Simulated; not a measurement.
# TlS2Ni2, a composed functional: a self-consistent calculation at fixed positions

Program: an electronic-structure code (development build), plane waves with its own PAW datasets. The cell is a known structure type with other elements put in, at an estimated volume. It was generated, and needn't be a real material.

## Input

Lengths are in Å, energies in eV and positions fractional. Keys for the starting density, mixing and convergence are left out.

```yaml
crystal:
  lattice:
    - [0.0, 3.68230488, 0.0]
    - [3.68230488, 0.0, 0.0]
    - [1.84115194, 1.84115194, -6.45854592]
  atoms:
    - { symbol: Tl, position: [0.0, 0.0, 0.0] }
    - { symbol: S, position: [0.3537, 0.3537, 0.2926] }
    - { symbol: S, position: [0.6463, 0.6463, 0.7074] }
    - { symbol: Ni, position: [0.75, 0.25, 0.5] }
    - { symbol: Ni, position: [0.25, 0.75, 0.5] }
kpoints:
  mp_grid: { grid: [5, 5, 3], shift: [0.5, 0.5, 0.5] }
magnetization:
  spin_polarized: false
scf:
  occupations: { method: fermi_dirac }
  lower_state_search: "off"
hamiltonian:
  pseudopotentials: { kind: paw }
  xc: { exchange: { rpbe: 0.83, rpw86: 0.17 }, correlation: pbe }
basis:
  ecutwfc: 420
```

## Result

- Free energy: -24983.7895 eV per cell, -4996.7579 eV per atom (its zero depends on the PAW datasets)
- Energy extrapolated to zero smearing: -24983.6838 eV per cell
- Valence electrons: 61
- k-points at the start of the run: 24
- Spin: not polarised

Electrons near each atom are the smooth valence density's integral over a sphere (radii in Å: Tl 1.40, S 1.32, Ni 1.38). The spheres may overlap, only waves up to 11 Å⁻¹ are summed, and the values aren't ionic charges.

| Atom | Electrons |
|---|---|
| Tl 1 | 11.20 |
| S 2 | 5.49 |
| S 3 | 5.49 |
| Ni 4 | 18.00 |
| Ni 5 | 18.00 |

Long-wave Fourier components of the smooth valence density, as its integral over the cell times exp(-iG·r), in electrons:

| h k l | d, Å | Re | Im |
|---|---|---|---|
| 0 0 1 | 6.458 | -25.2 | 0.00 |
| 0 1 0 | 3.541 | 4.03 | 0.00 |
| 0 1 1 | 3.541 | 4.03 | 0.00 |
| 1 0 0 | 3.541 | 4.03 | 0.00 |
| 1 0 1 | 3.541 | 4.03 | 0.00 |
| 0 0 2 | 3.229 | 30.5 | 0.00 |
| 0 1 2 | 2.799 | 10.6 | 0.00 |
| 0 1 -1 | 2.799 | 10.6 | 0.00 |
| 1 0 2 | 2.799 | 10.6 | 0.00 |
| 1 0 -1 | 2.799 | 10.6 | 0.00 |
| 1 1 1 | 2.604 | -15.4 | 0.00 |
| 1 -1 0 | 2.604 | -15.4 | 0.00 |
| 1 1 0 | 2.415 | 28.5 | 0.00 |
| 1 1 2 | 2.415 | 28.5 | 0.00 |

This state isn't known to be the ground state.
